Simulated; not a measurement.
# Cd2Br4Se4, r2SCAN with spin-orbit coupling: a self-consistent calculation at fixed positions

Program: an electronic-structure code (development build), plane waves with its own PAW datasets. The cell is a known structure type with other elements put in, at an estimated volume. It was generated, and needn't be a real material.

## Input

Lengths are in Å, energies in eV and positions fractional. Keys for the starting density, mixing and convergence are left out.

```yaml
crystal:
  lattice:
    - [6.922631, 0.0, 0.0]
    - [-3.446286, 6.041983, 0.0]
    - [-2.820455, 1.709687, 6.915437]
  atoms:
    - { symbol: Cd, position: [0.2534, 0.1276, 0.0003] }
    - { symbol: Cd, position: [0.7466, 0.8724, 0.9997] }
    - { symbol: Br, position: [0.6519, 0.2339, 0.2301] }
    - { symbol: Br, position: [0.3481, 0.7661, 0.7699] }
    - { symbol: Br, position: [0.5222, 0.3506, 0.77] }
    - { symbol: Br, position: [0.4778, 0.6494, 0.23] }
    - { symbol: Se, position: [0.0388, 0.7822, 0.1332] }
    - { symbol: Se, position: [0.9612, 0.2178, 0.8668] }
    - { symbol: Se, position: [0.0907, 0.1692, 0.3254] }
    - { symbol: Se, position: [0.9093, 0.8308, 0.6746] }
kpoints:
  mp_grid: { grid: [3, 3, 3], shift: [0.0, 0.0, 0.0] }
magnetization:
  noncollinear: true
  spin_orbit: true
scf:
  occupations: { method: fermi_dirac, width: 0.0497 }
hamiltonian:
  pseudopotentials: { kind: paw_fr }
  xc: r2scan
basis:
  ecutwfc: 500
```

## Result

- Free energy: -49571.2940 eV per cell, -4957.1294 eV per atom (its zero depends on the PAW datasets)
- Energy extrapolated to zero smearing: -49571.2581 eV per cell
- Valence electrons: 132
- k-points at the start of the run: 14
- Spin: spinor wavefunctions, with every site's spin moment under 0.01 μB

Electrons near each atom are the smooth valence density's integral over a sphere (radii in Å: Cd 1.40, Br 1.40, Se 1.40). The spheres may overlap, only waves up to 11 Å⁻¹ are summed, and the values aren't ionic charges.

| Atom | Electrons |
|---|---|
| Cd 1 | 19.37 |
| Cd 2 | 19.37 |
| Br 3 | 6.02 |
| Br 4 | 6.02 |
| Br 5 | 6.04 |
| Br 6 | 6.04 |
| Se 7 | 15.40 |
| Se 8 | 15.40 |
| Se 9 | 14.51 |
| Se 10 | 14.51 |

Long-wave Fourier components of the smooth valence density, as its integral over the cell times exp(-iG·r), in electrons:

| h k l | d, Å | Re | Im |
|---|---|---|---|
| 0 0 1 | 6.915 | 45.6 | 0.00 |
| 0 1 0 | 5.865 | 38.6 | 0.00 |
| 1 0 0 | 5.858 | 33.2 | 0.00 |
| 1 -1 -1 | 5.589 | 16.9 | 0.00 |
| 1 -1 0 | 5.416 | 43.4 | 0.00 |
| 0 1 1 | 5.120 | 17.5 | 0.00 |
| 1 0 -1 | 5.070 | 15.8 | 0.00 |
| 1 0 1 | 4.042 | -6.21 | 0.00 |
| 0 1 -1 | 4.022 | 21.8 | 0.00 |
| 1 -1 -2 | 3.733 | 44.8 | 0.00 |
| 1 -1 1 | 3.581 | 5.36 | 0.00 |
| 1 1 0 | 3.485 | -2.01 | 0.00 |
| 1 -2 -1 | 3.466 | 9.23 | 0.00 |
| 0 0 2 | 3.458 | -0.56 | 0.00 |

A later search on this cell and these settings reached a lower state, so the state above isn't the ground state.
